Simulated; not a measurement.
# GdNaRb2Cl6, PBE +U: a self-consistent calculation at fixed positions

Program: an electronic-structure code (development build), plane waves with its own PAW datasets. The cell is a known structure type with other elements put in, at an estimated volume. It was generated, and needn't be a real material.

## Input

Lengths are in Å, energies in eV and positions fractional. Keys for the starting density, mixing and convergence are left out.

```yaml
crystal:
  lattice:
    - [0.0, 5.42834887, 5.42834887]
    - [5.42834887, 0.0, 5.42834887]
    - [5.42834887, 5.42834887, 0.0]
  atoms:
    - { symbol: Gd, position: [0.0, 0.0, 0.0], spin: 7.0 }
    - { symbol: Na, position: [0.5, 0.5, 0.5] }
    - { symbol: Rb, position: [0.25, 0.25, 0.25] }
    - { symbol: Rb, position: [0.75, 0.75, 0.75] }
    - { symbol: Cl, position: [0.751457677, 0.248542323, 0.248542323] }
    - { symbol: Cl, position: [0.248542323, 0.751457677, 0.751457677] }
    - { symbol: Cl, position: [0.248542323, 0.751457677, 0.248542323] }
    - { symbol: Cl, position: [0.751457677, 0.248542323, 0.751457677] }
    - { symbol: Cl, position: [0.248542323, 0.248542323, 0.751457677] }
    - { symbol: Cl, position: [0.751457677, 0.751457677, 0.248542323] }
kpoints:
  mp_grid: { grid: [3, 3, 3], shift: [0.0, 0.0, 0.0] }
magnetization:
  spin_polarized: true
scf:
  occupations: { method: fermi_dirac, width: 0.0931 }
hamiltonian:
  pseudopotentials: { kind: paw }
  xc: pbe
  hubbard:
    projectors: all-electron-ortho-atomic
    sites: [{ species: Gd, l: f, u_eff: 4.77 }]
basis:
  ecutwfc: 420
```

## Result

- Free energy: -23851.1378 eV per cell, -2385.1138 eV per atom (its zero depends on the PAW datasets)
- Energy extrapolated to zero smearing: -23851.1378 eV per cell
- Valence electrons: 87
- k-points at the start of the run: 4
- Spin: collinear
- Total spin moment of the cell: about 7.0 μB

Electrons near each atom are the smooth valence density's integral over a sphere (radii in Å: Gd 1.40, Na 1.40, Rb 1.40, Cl 1.28). The spheres may overlap, only waves up to 11 Å⁻¹ are summed, and the values aren't ionic charges. The spin moments are the program's own, from other spheres that don't overlap.

| Atom | Electrons | Spin moment, μB |
|---|---|---|
| Gd 1 | 15.58 | 6.95 |
| Na 2 | 8.30 | 0.00 |
| Rb 3 | 7.42 | 0.00 |
| Rb 4 | 7.42 | 0.00 |
| Cl 5 | 6.23 | -0.01 |
| Cl 6 | 6.23 | -0.01 |
| Cl 7 | 6.23 | -0.01 |
| Cl 8 | 6.23 | -0.01 |
| Cl 9 | 6.23 | -0.01 |
| Cl 10 | 6.23 | -0.01 |

Eigenvalues of the Hubbard occupation matrices (spin up; spin down):

- Gd 1 4f: 1.00 1.00 1.00 1.00 1.00 1.00 1.00; 0.00 0.00 0.00 0.00 0.01 0.01 0.01

Long-wave Fourier components of the smooth valence density, as its integral over the cell times exp(-iG·r), in electrons:

| h k l | d, Å | Re | Im |
|---|---|---|---|
| 0 1 0 | 6.268 | 7.44 | 0.00 |
| 1 0 0 | 6.268 | 7.44 | 0.00 |
| 1 1 1 | 6.268 | 7.44 | 0.00 |
| 0 0 1 | 6.268 | 7.44 | 0.00 |
| 0 1 1 | 5.428 | 20.6 | 0.00 |
| 1 0 1 | 5.428 | 20.6 | 0.00 |
| 1 1 0 | 5.428 | 20.6 | 0.00 |
| 1 -1 0 | 3.838 | 20.9 | 0.00 |
| 0 1 -1 | 3.838 | 20.9 | 0.00 |
| 1 0 -1 | 3.838 | 20.9 | 0.00 |
| 1 1 2 | 3.838 | 20.9 | 0.00 |
| 1 2 1 | 3.838 | 20.9 | 0.00 |
| 2 1 1 | 3.838 | 20.9 | 0.00 |
| 0 2 1 | 3.273 | 4.14 | 0.00 |

This state isn't known to be the ground state.
